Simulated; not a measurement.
# In4Ag2, PBE: a self-consistent calculation at fixed positions

Program: an electronic-structure code (development build), plane waves with its own PAW datasets. The cell is strained, with displaced atoms. It was generated, and needn't be a real material.

## Input

Lengths are in Å, energies in eV and positions fractional. Keys for the starting density, mixing and convergence are left out.

```yaml
crystal:
  lattice:
    - [-3.597584, 3.474174, 2.867805]
    - [3.609562, -3.429826, 2.828171]
    - [3.573273, 3.405515, -2.813506]
  atoms:
    - { symbol: In, position: [0.670733, 0.15938, 0.834716] }
    - { symbol: In, position: [0.17046, 0.370825, 0.527654] }
    - { symbol: In, position: [0.347488, 0.879281, 0.17164] }
    - { symbol: In, position: [0.832464, 0.643385, 0.477916] }
    - { symbol: Ag, position: [0.184571, 0.171382, 0.986882] }
    - { symbol: Ag, position: [0.721027, 0.703571, 0.020055] }
kpoints:
  mp_grid: { grid: [4, 4, 4], shift: [0.5, 0.5, 0.5] }
magnetization:
  spin_polarized: false
scf:
  occupations: { method: fermi_dirac }
  lower_state_search: "off"
hamiltonian:
  pseudopotentials: { kind: paw }
  xc: pbe
basis:
  ecutwfc: 420
```

## Result

- Free energy: -37572.2573 eV per cell, -6262.0429 eV per atom (its zero depends on the PAW datasets)
- Energy extrapolated to zero smearing: -37572.2096 eV per cell
- Valence electrons: 90
- k-points at the start of the run: 32
- Spin: not polarised

Electrons near each atom are the smooth valence density's integral over a sphere (radii in Å: In 1.40, Ag 1.40). The spheres may overlap, only waves up to 11 Å⁻¹ are summed, and the values aren't ionic charges.

| Atom | Electrons |
|---|---|
| In 1 | 11.39 |
| In 2 | 11.37 |
| In 3 | 11.43 |
| In 4 | 11.42 |
| Ag 5 | 18.16 |
| Ag 6 | 18.14 |

Long-wave Fourier components of the smooth valence density, as its integral over the cell times exp(-iG·r), in electrons:

| h k l | d, Å | Re | Im |
|---|---|---|---|
| 1 -1 0 | 4.985 | 18.8 | -4.19 |
| 0 0 1 | 4.951 | 21.8 | -0.55 |
| 0 1 0 | 4.472 | 2.48 | 0.27 |
| 1 0 -1 | 4.454 | -2.36 | -0.35 |
| 1 0 0 | 4.421 | 2.64 | 1.55 |
| 0 1 -1 | 4.354 | 3.25 | 0.39 |
| 1 -1 -1 | 3.591 | 18.4 | -2.81 |
| 1 -1 1 | 3.439 | 9.00 | -3.85 |
| 1 1 -1 | 2.848 | 10.1 | -18.5 |
| 2 -1 -1 | 2.789 | -21.2 | -0.68 |
| 0 1 1 | 2.786 | 29.0 | -0.86 |
| 1 -2 0 | 2.781 | -21.3 | -3.96 |
| 1 0 -2 | 2.760 | 22.0 | -0.73 |
| 2 -1 0 | 2.744 | 22.2 | 0.99 |

This state isn't known to be the ground state.
